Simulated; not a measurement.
# CH4, a composed functional: a self-consistent calculation at fixed positions

Program: an electronic-structure code (development build), plane waves with its own PAW datasets. The system is an isolated atom, molecule or cluster in a periodic box.

## Input

Lengths are in Å, energies in eV and positions fractional. Keys for the starting density, mixing and convergence are left out.

```yaml
crystal:
  lattice:
    - [12.634878, 0.0, 0.0]
    - [0.0, 12.494354, 0.0]
    - [0.0, 0.0, 12.405502]
  atoms:
    - { symbol: C, position: [0.49607798, 0.526477732, 0.471107152] }
    - { symbol: H, position: [0.477140314, 0.437065712, 0.4936856] }
    - { symbol: H, position: [0.432204728, 0.557308218, 0.440196108] }
    - { symbol: H, position: [0.567795272, 0.538206951, 0.441685406] }
    - { symbol: H, position: [0.498632611, 0.562934288, 0.559803892] }
kpoints:
  mp_grid: { grid: [1, 1, 1], shift: [0, 0, 0] }
magnetization:
  spin_polarized: false
scf:
  occupations: { method: fermi_dirac }
hamiltonian:
  pseudopotentials: { kind: paw }
  xc:
    exchange: pbe
    correlation: pbe
    exx: { coeff: 0.477, omega: 0.111 }
basis:
  ecutwfc: 420
```

## Result

- Free energy: -315.2955 eV per cell, -63.0591 eV per atom (its zero depends on the PAW datasets)
- Valence electrons: 8
- k-points at the start of the run: 1
- Spin: not polarised

Electrons near each atom are the smooth valence density's integral over a sphere (radii in Å: C 1.06, H 0.66). The spheres may overlap, only waves up to 11 Å⁻¹ are summed, and the values aren't ionic charges.

| Atom | Electrons |
|---|---|
| C 1 | 4.67 |
| H 2 | 0.78 |
| H 3 | 1.04 |
| H 4 | 1.01 |
| H 5 | 0.77 |

Long-wave Fourier components of the smooth valence density, as its integral over the cell times exp(-iG·r), in electrons:

| h k l | d, Å | Re | Im |
|---|---|---|---|
| 1 0 0 | 12.635 | -7.62 | -0.24 |
| 0 1 0 | 12.494 | -7.49 | 1.21 |
| 0 0 1 | 12.405 | -7.51 | -1.09 |
| 1 1 0 | 8.884 | 7.14 | -0.93 |
| 1 -1 0 | 8.884 | 7.12 | 1.35 |
| 1 0 1 | 8.852 | 7.13 | 1.24 |
| 1 0 -1 | 8.852 | 7.18 | -0.78 |
| 0 1 1 | 8.803 | 7.20 | -0.07 |
| 0 1 -1 | 8.803 | 6.88 | -2.15 |
| 1 1 1 | 7.223 | -6.84 | -0.14 |
| 1 1 -1 | 7.223 | -6.59 | 1.82 |
| 1 -1 1 | 7.223 | -6.54 | -2.19 |
| 1 -1 -1 | 7.223 | -6.86 | -0.30 |
| 2 0 0 | 6.317 | 6.57 | 0.44 |

This state isn't known to be the ground state.
